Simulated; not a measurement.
# Fe3Pd, LDA with spin-orbit coupling: a self-consistent calculation at fixed positions

Program: an electronic-structure code (development build), plane waves with its own PAW datasets. The cell is strained, with displaced atoms. It was generated, and needn't be a real material.

## Input

Lengths are in Å, energies in eV and positions fractional. Keys for the starting density, mixing and convergence are left out.

```yaml
crystal:
  lattice:
    - [3.993514, 0.014206, 0.050859]
    - [0.014206, 3.825385, -0.002899]
    - [0.050859, -0.002899, 3.705435]
  atoms:
    - { symbol: Fe, position: [0.003568, 0.512019, 0.504412] }
    - { symbol: Fe, position: [0.511898, 0.013804, 0.501822] }
    - { symbol: Fe, position: [0.513041, 0.484132, 0.000248] }
    - { symbol: Pd, position: [0.990753, 0.985618, 0.014123] }
kpoints:
  mp_grid: { grid: [5, 5, 5], shift: [0.0, 0.5, 0.5] }
magnetization:
  noncollinear: true
  spin_orbit: true
scf:
  occupations: { method: fermi_dirac }
hamiltonian:
  pseudopotentials: { kind: paw_fr }
  xc: lda
basis:
  ecutwfc: 420
```

## Result

- Free energy: -20104.0114 eV per cell, -5026.0029 eV per atom (its zero depends on the PAW datasets)
- Energy extrapolated to zero smearing: -20103.8237 eV per cell
- Valence electrons: 66
- k-points at the start of the run: 63
- Spin: spinor wavefunctions, with every site's spin moment under 0.01 μB

Electrons near each atom are the smooth valence density's integral over a sphere (radii in Å: Fe 1.40, Pd 1.40). The spheres may overlap, only waves up to 11 Å⁻¹ are summed, and the values aren't ionic charges.

| Atom | Electrons |
|---|---|
| Fe 1 | 15.52 |
| Fe 2 | 15.52 |
| Fe 3 | 15.52 |
| Pd 4 | 17.34 |

Long-wave Fourier components of the smooth valence density, as the integral over the cell of the density times exp(-iG·r), in electrons:

| h k l | d, Å | Re | Im |
|---|---|---|---|
| 1 0 0 | 3.992 | 0.89 | 2.57 |
| 0 1 0 | 3.825 | 0.74 | -0.20 |
| 0 0 1 | 3.704 | 0.63 | -0.71 |
| 1 1 0 | 2.772 | 0.04 | 4.62 |
| 1 0 1 | 2.752 | -0.05 | 0.18 |
| 1 -1 0 | 2.752 | -0.22 | -3.03 |
| 1 0 -1 | 2.680 | -0.23 | 1.66 |
| 0 1 -1 | 2.663 | -0.24 | 1.08 |
| 0 1 1 | 2.659 | -0.11 | -1.08 |
| 1 1 1 | 2.238 | 36.0 | -2.09 |
| 1 -1 1 | 2.230 | 35.9 | -2.47 |
| 1 1 -1 | 2.201 | 35.3 | 0.14 |
| 1 -1 -1 | 2.189 | 35.3 | -0.21 |
| 2 0 0 | 1.996 | 32.1 | -2.13 |

A later search on this cell and these settings reached a state 385 meV per atom lower, so the state above isn't the ground state.
